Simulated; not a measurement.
# HoCoO6Ba2, a composed functional: a self-consistent calculation at fixed positions

Program: an electronic-structure code (development build), plane waves with its own PAW datasets. The cell is a known structure type with other elements put in, then strained and with its atoms displaced. It was generated, and needn't be a real material.

## Input

Lengths are in Å, energies in eV and positions fractional. Keys for the starting density, mixing and convergence are left out.

```yaml
crystal:
  lattice:
    - [-0.057907, 4.15678, 4.098759]
    - [4.132121, -0.003053, 4.043904]
    - [4.137926, 4.10773, -0.008857]
  atoms:
    - { symbol: Ho, position: [0.485394, 0.492534, 0.51373] }
    - { symbol: Co, position: [0.97255, 0.000758, 0.03857] }
    - { symbol: O, position: [0.777593, 0.230216, 0.229543] }
    - { symbol: O, position: [0.22004, 0.794394, 0.230819] }
    - { symbol: O, position: [0.238372, 0.758399, 0.759595] }
    - { symbol: O, position: [0.755755, 0.244197, 0.785614] }
    - { symbol: O, position: [0.231698, 0.25726, 0.754125] }
    - { symbol: O, position: [0.761121, 0.775446, 0.238305] }
    - { symbol: Ba, position: [0.261998, 0.27242, 0.245927] }
    - { symbol: Ba, position: [0.733315, 0.723615, 0.754241] }
kpoints:
  mp_grid: { grid: [4, 4, 4], shift: [0.5, 0.5, 0.0] }
magnetization:
  spin_polarized: false
scf:
  occupations: { method: gaussian, width: 0.0702 }
  lower_state_search: "off"
hamiltonian:
  pseudopotentials: { kind: paw }
  xc: { exchange: rpw86, correlation: pbe }
basis:
  ecutwfc: 420
```

## Result

- Free energy: -31992.2980 eV per cell, -3199.2298 eV per atom (its zero depends on the PAW datasets)
- Energy extrapolated to zero smearing: -31992.2551 eV per cell
- Valence electrons: 94
- k-points at the start of the run: 32
- Spin: not polarised

Electrons near each atom are the smooth valence density's integral over a sphere (radii in Å: Ho 1.40, Co 1.39, O 0.95, Ba 1.40). The spheres may overlap, only waves up to 11 Å⁻¹ are summed, and the values aren't ionic charges.

| Atom | Electrons |
|---|---|
| Ho 1 | 19.36 |
| Co 2 | 17.96 |
| O 3 | 5.69 |
| O 4 | 5.64 |
| O 5 | 5.60 |
| O 6 | 5.63 |
| O 7 | 5.65 |
| O 8 | 5.66 |
| Ba 9 | 7.38 |
| Ba 10 | 7.39 |

Long-wave Fourier components of the smooth valence density, as its integral over the cell times exp(-iG·r), in electrons:

| h k l | d, Å | Re | Im |
|---|---|---|---|
| 1 0 0 | 4.824 | -0.15 | 0.94 |
| 0 0 1 | 4.749 | 0.97 | -1.99 |
| 0 1 0 | 4.739 | -1.00 | -1.11 |
| 1 1 1 | 4.735 | 3.33 | -2.04 |
| 0 1 1 | 4.163 | 29.4 | -7.57 |
| 1 0 1 | 4.133 | 30.1 | -0.97 |
| 1 1 0 | 4.075 | 29.8 | 4.48 |
| 1 -1 0 | 2.952 | 23.7 | 2.95 |
| 1 0 -1 | 2.935 | 22.1 | 9.28 |
| 2 1 1 | 2.918 | 22.9 | 3.57 |
| 1 1 2 | 2.915 | 22.8 | -3.59 |
| 1 2 1 | 2.890 | 22.4 | -0.43 |
| 0 1 -1 | 2.886 | 22.8 | 6.40 |
| 1 -1 -1 | 2.526 | -2.63 | 3.56 |

This state isn't known to be the ground state.
